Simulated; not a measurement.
# STa, PBE0: a self-consistent calculation at fixed positions

Program: an electronic-structure code (development build), plane waves with its own PAW datasets. The cell is a known structure type with other elements put in, at an estimated volume. It was generated, and needn't be a real material.

## Input

Lengths are in Å, energies in eV and positions fractional. Keys for the starting density, mixing and convergence are left out.

```yaml
crystal:
  lattice:
    - [3.400364, 0.0, 0.0]
    - [-1.700182, 2.944807, 0.0]
    - [0.0, 0.0, 3.248109]
  atoms:
    - { symbol: S, position: [0.3333, 0.6667, 0.5] }
    - { symbol: Ta, position: [0.0, 0.0, 0.0] }
kpoints:
  mp_grid: { grid: [4, 4, 4], shift: [0, 0, 0] }
magnetization:
  spin_polarized: false
scf:
  occupations: { method: fermi_dirac }
hamiltonian:
  pseudopotentials: { kind: paw }
  xc: pbe0
basis:
  ecutwfc: 420
```

## Result

The hybrid ran on the mesh above. Its free energy and density were then corrected to a 6×6×6 mesh, by adding the change that a PBE run showed between the two meshes.

- Free energy: -10834.4566 eV per cell, -5417.2283 eV per atom (its zero depends on the PAW datasets)
- Valence electrons: 19
- k-points at the start of the run: 21
- Spin: not polarised

Electrons near each atom are the smooth valence density's integral over a sphere (radii in Å: S 1.32, Ta 1.40). The spheres may overlap, only waves up to 11 Å⁻¹ are summed, and the values aren't ionic charges.

| Atom | Electrons |
|---|---|
| S 1 | 5.74 |
| Ta 2 | 11.25 |

Long-wave Fourier components of the smooth valence density, as its integral over the cell times exp(-iG·r), in electrons:

| h k l | d, Å | Re | Im |
|---|---|---|---|
| 0 0 1 | 3.248 | 4.28 | 0.00 |
| 0 1 0 | 2.945 | 5.09 | 2.12 |
| 1 0 0 | 2.945 | 5.09 | -2.12 |
| 1 -1 0 | 2.945 | 5.08 | 2.12 |
| 0 1 1 | 2.182 | 4.62 | -1.03 |
| 0 1 -1 | 2.182 | 4.62 | -1.03 |
| 1 0 1 | 2.182 | 4.62 | 1.03 |
| 1 0 -1 | 2.182 | 4.62 | 1.03 |
| 1 -1 1 | 2.182 | 4.62 | -1.03 |
| 1 -1 -1 | 2.182 | 4.62 | -1.03 |
| 1 1 0 | 1.700 | 2.58 | 0.00 |
| 1 -2 0 | 1.700 | 2.58 | 0.00 |
| 2 -1 0 | 1.700 | 2.58 | 0.00 |
| 0 0 2 | 1.624 | 2.16 | 0.00 |

This state isn't known to be the ground state.
